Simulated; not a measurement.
# Cd4Sb4Dy2, PBE: a self-consistent calculation at fixed positions

Program: an electronic-structure code (development build), plane waves with its own PAW datasets. The cell is a known structure type with other elements put in, at an estimated volume. It was generated, and needn't be a real material.

## Input

Lengths are in Å, energies in eV and positions fractional. Keys for the starting density, mixing and convergence are left out.

```yaml
crystal:
  lattice:
    - [2.32240008, 4.02251201, 0.0]
    - [-2.32240008, 4.02251201, 0.0]
    - [0.0, 0.0, 15.18027168]
  atoms:
    - { symbol: Cd, position: [0.3333, 0.3334, 0.31485] }
    - { symbol: Cd, position: [0.3333, 0.3334, 0.81485] }
    - { symbol: Cd, position: [0.6667, 0.6666, 0.18515] }
    - { symbol: Cd, position: [0.6667, 0.6666, 0.68515] }
    - { symbol: Sb, position: [0.3333, 0.3334, 0.11935] }
    - { symbol: Sb, position: [0.3333, 0.3334, 0.61935] }
    - { symbol: Sb, position: [0.6667, 0.6666, 0.38065] }
    - { symbol: Sb, position: [0.6667, 0.6666, 0.88065] }
    - { symbol: Dy, position: [0.0, 0.0, 0.0], spin: 5.0 }
    - { symbol: Dy, position: [0.0, 0.0, 0.5], spin: -5.0 }
kpoints:
  mp_grid: { grid: [5, 5, 2], shift: [0.0, 0.0, 0.5] }
magnetization:
  spin_polarized: true
scf:
  occupations: { method: fermi_dirac, width: 0.0101 }
hamiltonian:
  pseudopotentials: { kind: paw }
  xc: pbe
basis:
  ecutwfc: 420
```

## Result

- Free energy: -80170.7038 eV per cell, -8017.0704 eV per atom (its zero depends on the PAW datasets)
- Energy extrapolated to zero smearing: -80170.6992 eV per cell
- Valence electrons: 180
- k-points at the start of the run: 15
- Spin: collinear
- Total spin moment of the cell: about 0.0 μB

Electrons near each atom are the smooth valence density's integral over a sphere (radii in Å: Cd 1.40, Sb 1.40, Dy 1.40). The spheres may overlap, only waves up to 11 Å⁻¹ are summed, and the values aren't ionic charges. The spin moments are the program's own, from other spheres that don't overlap.

| Atom | Electrons | Spin moment, μB |
|---|---|---|
| Cd 1 | 18.74 | 0.00 |
| Cd 2 | 18.74 | 0.00 |
| Cd 3 | 18.74 | 0.00 |
| Cd 4 | 18.74 | 0.00 |
| Sb 5 | 13.23 | 0.00 |
| Sb 6 | 13.23 | 0.00 |
| Sb 7 | 13.23 | 0.00 |
| Sb 8 | 13.23 | 0.00 |
| Dy 9 | 17.78 | 4.42 |
| Dy 10 | 17.78 | -4.42 |

Long-wave Fourier components of the smooth valence density, as its integral over the cell times exp(-iG·r), in electrons:

| h k l | d, Å | Re | Im |
|---|---|---|---|
| 0 0 2 | 7.590 | -10.7 | 0.00 |
| 0 1 0 | 4.022 | -23.5 | 0.00 |
| 1 1 0 | 4.022 | -23.5 | 0.00 |
| 1 0 0 | 4.022 | -23.5 | 0.00 |
| 0 0 4 | 3.795 | -16.5 | 0.00 |
| 0 1 2 | 3.554 | 49.5 | 0.00 |
| 0 1 -2 | 3.554 | 44.5 | 0.00 |
| 1 1 2 | 3.554 | 44.5 | 0.00 |
| 1 1 -2 | 3.554 | 49.5 | 0.00 |
| 1 0 2 | 3.554 | 49.5 | 0.00 |
| 1 0 -2 | 3.554 | 44.5 | 0.00 |
| 0 1 4 | 2.760 | -6.17 | 0.00 |
| 0 1 -4 | 2.760 | 89.5 | 0.00 |
| 1 0 4 | 2.760 | -6.21 | 0.00 |

This state isn't known to be the ground state. An open f shell has many self-consistent states, and a run often ends in a higher one.
